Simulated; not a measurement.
# Dy2Ge6, PBE: a self-consistent calculation at fixed positions

Program: an electronic-structure code (development build), plane waves with its own PAW datasets. The cell is strained, with displaced atoms. It was generated, and needn't be a real material.

## Input

Lengths are in Å, energies in eV and positions fractional. Keys for the starting density, mixing and convergence are left out.

```yaml
crystal:
  lattice:
    - [4.067426, 0.023237, 0.016905]
    - [1.974154, -10.523872, 0.004117]
    - [-0.01639, -0.00164, -3.966619]
  atoms:
    - { symbol: Dy, position: [0.489639, 0.167479, 0.77771] }
    - { symbol: Dy, position: [0.52108, 0.856125, 0.191631] }
    - { symbol: Ge, position: [0.052468, 0.910477, 0.732737] }
    - { symbol: Ge, position: [0.009309, 0.083255, 0.178821] }
    - { symbol: Ge, position: [0.815985, 0.37048, 0.824863] }
    - { symbol: Ge, position: [0.190237, 0.61163, 0.122391] }
    - { symbol: Ge, position: [0.719028, 0.586363, 0.823911] }
    - { symbol: Ge, position: [0.329766, 0.395036, 0.298564] }
kpoints:
  mp_grid: { grid: [5, 2, 5], shift: [0.5, 0.0, 0.0] }
magnetization:
  spin_polarized: true
scf:
  occupations: { method: fermi_dirac }
hamiltonian:
  pseudopotentials: { kind: paw }
  xc: pbe
basis:
  ecutwfc: 420
```

## Result

- Free energy: -46981.8422 eV per cell, -5872.7303 eV per atom (its zero depends on the PAW datasets)
- Energy extrapolated to zero smearing: -46981.6658 eV per cell
- Valence electrons: 124
- k-points at the start of the run: 26
- Spin: collinear
- Total spin moment of the cell: about 9.4 μB

Electrons near each atom are the smooth valence density's integral over a sphere (radii in Å: Dy 1.40, Ge 1.40). The spheres may overlap, only waves up to 11 Å⁻¹ are summed, and the values aren't ionic charges. The spin moments are the program's own, from other spheres that don't overlap.

| Atom | Electrons | Spin moment, μB |
|---|---|---|
| Dy 1 | 17.93 | 4.70 |
| Dy 2 | 17.88 | 4.67 |
| Ge 3 | 13.04 | -0.01 |
| Ge 4 | 13.05 | -0.01 |
| Ge 5 | 13.04 | -0.01 |
| Ge 6 | 13.06 | -0.01 |
| Ge 7 | 13.12 | 0.00 |
| Ge 8 | 12.84 | -0.01 |

Long-wave Fourier components of the smooth valence density, as its integral over the cell times exp(-iG·r), in electrons:

| h k l | d, Å | Re | Im |
|---|---|---|---|
| 0 1 0 | 10.535 | 2.59 | -3.53 |
| 0 2 0 | 5.268 | 8.94 | 3.47 |
| 1 0 0 | 4.002 | -7.01 | -2.31 |
| 1 1 0 | 3.985 | 3.63 | -0.68 |
| 0 0 1 | 3.966 | 26.2 | 3.34 |
| 0 1 1 | 3.713 | 9.46 | 3.12 |
| 0 1 -1 | 3.711 | -16.0 | 6.46 |
| 1 -1 0 | 3.537 | 0.19 | -6.21 |
| 0 3 0 | 3.512 | -9.64 | 9.17 |
| 1 2 0 | 3.502 | 16.8 | -5.65 |
| 0 2 1 | 3.170 | 9.16 | -15.3 |
| 0 2 -1 | 3.167 | -5.65 | -7.72 |
| 1 -2 0 | 2.943 | 17.2 | 2.56 |
| 1 3 0 | 2.910 | 23.1 | -3.92 |

This state isn't known to be the ground state. An open f shell has many self-consistent states, and a run often ends in a higher one.
